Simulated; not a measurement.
# Cu4O2, a composed functional: a self-consistent calculation at fixed positions

Program: an electronic-structure code (development build), plane waves with its own PAW datasets. The cell is strained, with displaced atoms. It was generated, and needn't be a real material.

## Input

Lengths are in Å, energies in eV and positions fractional. Keys for the starting density, mixing and convergence are left out.

```yaml
crystal:
  lattice:
    - [4.089004, -0.001201, -0.035254]
    - [-0.001201, 4.140423, 0.018586]
    - [-0.035254, 0.018586, 4.12712]
  atoms:
    - { symbol: Cu, position: [0.248917, 0.263632, 0.250345] }
    - { symbol: Cu, position: [0.759399, 0.751305, 0.256814] }
    - { symbol: Cu, position: [0.255847, 0.75146, 0.757841] }
    - { symbol: Cu, position: [0.749139, 0.256931, 0.739327] }
    - { symbol: O, position: [0.011141, 0.989781, 0.014883] }
    - { symbol: O, position: [0.502751, 0.507245, 0.518475] }
kpoints:
  mp_grid: { grid: [5, 4, 4], shift: [0.5, 0.5, 0.0] }
magnetization:
  spin_polarized: false
scf:
  occupations: { method: fermi_dirac }
  lower_state_search: "off"
hamiltonian:
  pseudopotentials: { kind: paw }
  xc: { exchange: rpw86, correlation: pbe }
basis:
  ecutwfc: 420
```

## Result

- Free energy: -27757.2776 eV per cell, -4626.2129 eV per atom (its zero depends on the PAW datasets)
- Energy extrapolated to zero smearing: -27757.2772 eV per cell
- Valence electrons: 88
- k-points at the start of the run: 40
- Spin: not polarised

Electrons near each atom are the smooth valence density's integral over a sphere (radii in Å: Cu 1.40, O 0.95). The spheres may overlap, only waves up to 11 Å⁻¹ are summed, and the values aren't ionic charges.

| Atom | Electrons |
|---|---|
| Cu 1 | 19.31 |
| Cu 2 | 19.40 |
| Cu 3 | 19.48 |
| Cu 4 | 19.40 |
| O 5 | 5.89 |
| O 6 | 5.95 |

Long-wave Fourier components of the smooth valence density, as its integral over the cell times exp(-iG·r), in electrons:

| h k l | d, Å | Re | Im |
|---|---|---|---|
| 0 1 0 | 4.140 | -1.82 | 0.64 |
| 0 0 1 | 4.127 | -1.01 | 0.07 |
| 1 0 0 | 4.089 | 0.38 | -0.29 |
| 0 1 1 | 2.936 | 8.63 | 0.88 |
| 1 0 -1 | 2.930 | 8.58 | -0.17 |
| 1 -1 0 | 2.910 | 8.49 | -0.17 |
| 0 1 -1 | 2.910 | 8.55 | 1.46 |
| 1 1 0 | 2.909 | 8.62 | 0.60 |
| 1 0 1 | 2.880 | 8.33 | -5.07 |
| 1 -1 -1 | 2.399 | -1.13 | 51.0 |
| 1 1 -1 | 2.384 | -2.61 | -51.3 |
| 1 1 1 | 2.371 | 3.34 | 51.5 |
| 1 -1 1 | 2.358 | 0.39 | -51.5 |
| 0 2 0 | 2.070 | -40.3 | 3.54 |

This state isn't known to be the ground state.
